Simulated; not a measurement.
# Ho4In2Sb4, a composed functional: a self-consistent calculation at fixed positions

Program: an electronic-structure code (development build), plane waves with its own PAW datasets. The cell is a known structure type with other elements put in, at an estimated volume. It was generated, and needn't be a real material.

## Input

Lengths are in Å, energies in eV and positions fractional. Keys for the starting density, mixing and convergence are left out.

```yaml
crystal:
  lattice:
    - [7.634015, 0.0, 0.0]
    - [0.0, 7.634015, 0.0]
    - [0.0, 0.0, 4.376729]
  atoms:
    - { symbol: Ho, position: [0.17773, 0.67773, 0.5] }
    - { symbol: Ho, position: [0.32227, 0.17773, 0.5] }
    - { symbol: Ho, position: [0.82227, 0.32227, 0.5] }
    - { symbol: Ho, position: [0.67773, 0.82227, 0.5] }
    - { symbol: In, position: [0.0, 0.0, 0.0] }
    - { symbol: In, position: [0.5, 0.5, 0.0] }
    - { symbol: Sb, position: [0.37749, 0.87749, 0.0] }
    - { symbol: Sb, position: [0.12251, 0.37749, 0.0] }
    - { symbol: Sb, position: [0.62251, 0.12251, 0.0] }
    - { symbol: Sb, position: [0.87749, 0.62251, 0.0] }
kpoints:
  mp_grid: { grid: [3, 3, 4], shift: [0.0, 0.0, 0.5] }
magnetization:
  spin_polarized: false
scf:
  occupations: { method: fermi_dirac, width: 0.0187 }
  lower_state_search: "off"
hamiltonian:
  pseudopotentials: { kind: paw }
  xc:
    exchange: { pbe: { weight: 1.0, kappa: 1.11, mu: 0.1703 } }
    correlation: { pbe: { weight: 1.0, beta: 0.0871 } }
basis:
  ecutwfc: 420
```

## Result

- Free energy: -81850.4097 eV per cell, -8185.0410 eV per atom (its zero depends on the PAW datasets)
- Energy extrapolated to zero smearing: -81850.2836 eV per cell
- Valence electrons: 170
- k-points at the start of the run: 6
- Spin: not polarised

Electrons near each atom are the smooth valence density's integral over a sphere (radii in Å: Ho 1.40, In 1.40, Sb 1.40). The spheres may overlap, only waves up to 11 Å⁻¹ are summed, and the values aren't ionic charges.

| Atom | Electrons |
|---|---|
| Ho 1 | 18.99 |
| Ho 2 | 18.99 |
| Ho 3 | 18.99 |
| Ho 4 | 18.99 |
| In 5 | 11.45 |
| In 6 | 11.45 |
| Sb 7 | 13.33 |
| Sb 8 | 13.33 |
| Sb 9 | 13.33 |
| Sb 10 | 13.33 |

Long-wave Fourier components of the smooth valence density, as its integral over the cell times exp(-iG·r), in electrons:

| h k l | d, Å | Re | Im |
|---|---|---|---|
| 1 1 0 | 5.398 | -18.0 | 0.00 |
| 1 -1 0 | 5.398 | -18.0 | 0.00 |
| 0 0 1 | 4.377 | -1.46 | 0.00 |
| 0 2 0 | 3.817 | -19.0 | 0.00 |
| 2 0 0 | 3.817 | -19.0 | 0.00 |
| 1 2 0 | 3.414 | -14.4 | 0.00 |
| 1 -2 0 | 3.414 | 14.4 | 0.00 |
| 2 1 0 | 3.414 | 14.4 | 0.00 |
| 2 -1 0 | 3.414 | -14.4 | 0.00 |
| 1 1 1 | 3.400 | 7.83 | 0.00 |
| 1 1 -1 | 3.400 | 7.83 | 0.00 |
| 1 -1 1 | 3.400 | 7.83 | 0.00 |
| 1 -1 -1 | 3.400 | 7.83 | 0.00 |
| 0 2 1 | 2.877 | 47.9 | 0.00 |

This state isn't known to be the ground state.
